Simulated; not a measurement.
# O8Se2Cr2, r2SCAN: a self-consistent calculation at fixed positions

Program: an electronic-structure code (development build), plane waves with its own PAW datasets. The cell is a known structure type with other elements put in, at an estimated volume. It was generated, and needn't be a real material.

## Input

Lengths are in Å, energies in eV and positions fractional. Keys for the starting density, mixing and convergence are left out.

```yaml
crystal:
  lattice:
    - [2.7562674, 4.12726317, 0.0]
    - [2.7562674, -4.12726317, 0.0]
    - [0.0, 0.0, -6.47615745]
  atoms:
    - { symbol: O, position: [0.718, 0.772, 0.75] }
    - { symbol: O, position: [0.282, 0.228, 0.25] }
    - { symbol: O, position: [0.772, 0.718, 0.25] }
    - { symbol: O, position: [0.228, 0.282, 0.75] }
    - { symbol: O, position: [0.243, 0.757, 0.978] }
    - { symbol: O, position: [0.757, 0.243, 0.478] }
    - { symbol: O, position: [0.757, 0.243, 0.022] }
    - { symbol: O, position: [0.243, 0.757, 0.522] }
    - { symbol: Se, position: [0.354, 0.646, 0.75] }
    - { symbol: Se, position: [0.646, 0.354, 0.25] }
    - { symbol: Cr, position: [0.0, 0.0, 0.0] }
    - { symbol: Cr, position: [0.0, 0.0, 0.5] }
kpoints:
  mp_grid: { grid: [4, 4, 3], shift: [0.5, 0.5, 0.5] }
magnetization:
  spin_polarized: false
scf:
  occupations: { method: fermi_dirac, width: 0.0659 }
  lower_state_search: "off"
hamiltonian:
  pseudopotentials: { kind: paw }
  xc: r2scan
basis:
  ecutwfc: 500
```

## Result

- Free energy: -22257.6282 eV per cell, -1854.8023 eV per atom (its zero depends on the PAW datasets)
- Energy extrapolated to zero smearing: -22257.5271 eV per cell
- Valence electrons: 108
- k-points at the start of the run: 12
- Spin: not polarised

Electrons near each atom are the smooth valence density's integral over a sphere (radii in Å: O 0.95, Se 1.40, Cr 1.40). The spheres may overlap, only waves up to 11 Å⁻¹ are summed, and the values aren't ionic charges.

| Atom | Electrons |
|---|---|
| O 1 | 5.82 |
| O 2 | 5.82 |
| O 3 | 5.82 |
| O 4 | 5.82 |
| O 5 | 5.71 |
| O 6 | 5.71 |
| O 7 | 5.71 |
| O 8 | 5.71 |
| Se 9 | 17.42 |
| Se 10 | 17.42 |
| Cr 11 | 13.35 |
| Cr 12 | 13.35 |

Long-wave Fourier components of the smooth valence density, as its integral over the cell times exp(-iG·r), in electrons:

| h k l | d, Å | Re | Im |
|---|---|---|---|
| 0 1 0 | 4.584 | 7.40 | 0.00 |
| 1 0 0 | 4.584 | 7.40 | 0.00 |
| 1 -1 0 | 4.127 | 14.1 | 0.00 |
| 0 1 1 | 3.742 | -21.5 | 0.00 |
| 0 1 -1 | 3.742 | 21.5 | 0.00 |
| 1 0 1 | 3.742 | 21.5 | 0.00 |
| 1 0 -1 | 3.742 | -21.5 | 0.00 |
| 1 -1 1 | 3.481 | -28.1 | 0.00 |
| 1 -1 -1 | 3.481 | 28.1 | 0.00 |
| 0 0 2 | 3.238 | -3.27 | 0.00 |
| 1 1 0 | 2.756 | 37.4 | 0.00 |
| 0 1 2 | 2.645 | 30.1 | 0.00 |
| 0 1 -2 | 2.645 | 30.1 | 0.00 |
| 1 0 2 | 2.645 | 30.1 | 0.00 |

This state isn't known to be the ground state.
